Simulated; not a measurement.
# SiH4, r2SCAN: a self-consistent calculation at fixed positions

Program: an electronic-structure code (development build), plane waves with its own PAW datasets. The system is an isolated atom, molecule or cluster in a periodic box.

## Input

Lengths are in Å, energies in eV and positions fractional. Keys for the starting density, mixing and convergence are left out.

```yaml
crystal:
  lattice:
    - [12.300467, 0.0, 0.0]
    - [0.0, 12.238092, 0.0]
    - [0.0, 0.0, 12.35733]
  atoms:
    - { symbol: Si, position: [0.516777151, 0.500773709, 0.488563222] }
    - { symbol: H, position: [0.492928954, 0.553899105, 0.583696158] }
    - { symbol: H, position: [0.570853007, 0.579640045, 0.416303842] }
    - { symbol: H, position: [0.418228343, 0.473103576, 0.434455549] }
    - { symbol: H, position: [0.581771657, 0.420359955, 0.50077315] }
kpoints:
  mp_grid: { grid: [1, 1, 1], shift: [0.0, 0.0, 0.0] }
magnetization:
  spin_polarized: false
scf:
  occupations: { method: cold, width: 0.115 }
  lower_state_search: "off"
hamiltonian:
  pseudopotentials: { kind: paw }
  xc: r2scan
basis:
  ecutwfc: 500
```

## Result

- Free energy: -702.0913 eV per cell, -140.4183 eV per atom (its zero depends on the PAW datasets)
- Energy extrapolated to zero smearing: -702.0913 eV per cell
- Valence electrons: 8
- k-points at the start of the run: 1
- Spin: not polarised

Electrons near each atom are the smooth valence density's integral over a sphere (radii in Å: Si 1.40, H 0.66). The spheres may overlap, only waves up to 11 Å⁻¹ are summed, and the values aren't ionic charges.

| Atom | Electrons |
|---|---|
| Si 1 | 4.44 |
| H 2 | 0.80 |
| H 3 | 0.74 |
| H 4 | 0.77 |
| H 5 | 0.87 |

Long-wave Fourier components of the smooth valence density, as its integral over the cell times exp(-iG·r), in electrons:

| h k l | d, Å | Re | Im |
|---|---|---|---|
| 0 0 1 | 12.357 | -7.26 | -0.68 |
| 1 0 0 | 12.300 | -7.24 | 0.77 |
| 0 1 0 | 12.238 | -7.30 | 0.21 |
| 1 0 1 | 8.718 | 6.64 | -0.18 |
| 1 0 -1 | 8.718 | 6.50 | -1.26 |
| 0 1 1 | 8.695 | 6.64 | 0.51 |
| 0 1 -1 | 8.695 | 6.61 | -0.71 |
| 1 1 0 | 8.676 | 6.57 | -0.86 |
| 1 -1 0 | 8.676 | 6.66 | -0.38 |
| 1 1 1 | 7.101 | -6.03 | 0.39 |
| 1 1 -1 | 7.101 | -5.95 | 1.06 |
| 1 -1 1 | 7.101 | -6.06 | -0.18 |
| 1 -1 -1 | 7.101 | -5.97 | 1.09 |
| 0 0 2 | 6.179 | 5.36 | 1.13 |

This state isn't known to be the ground state.
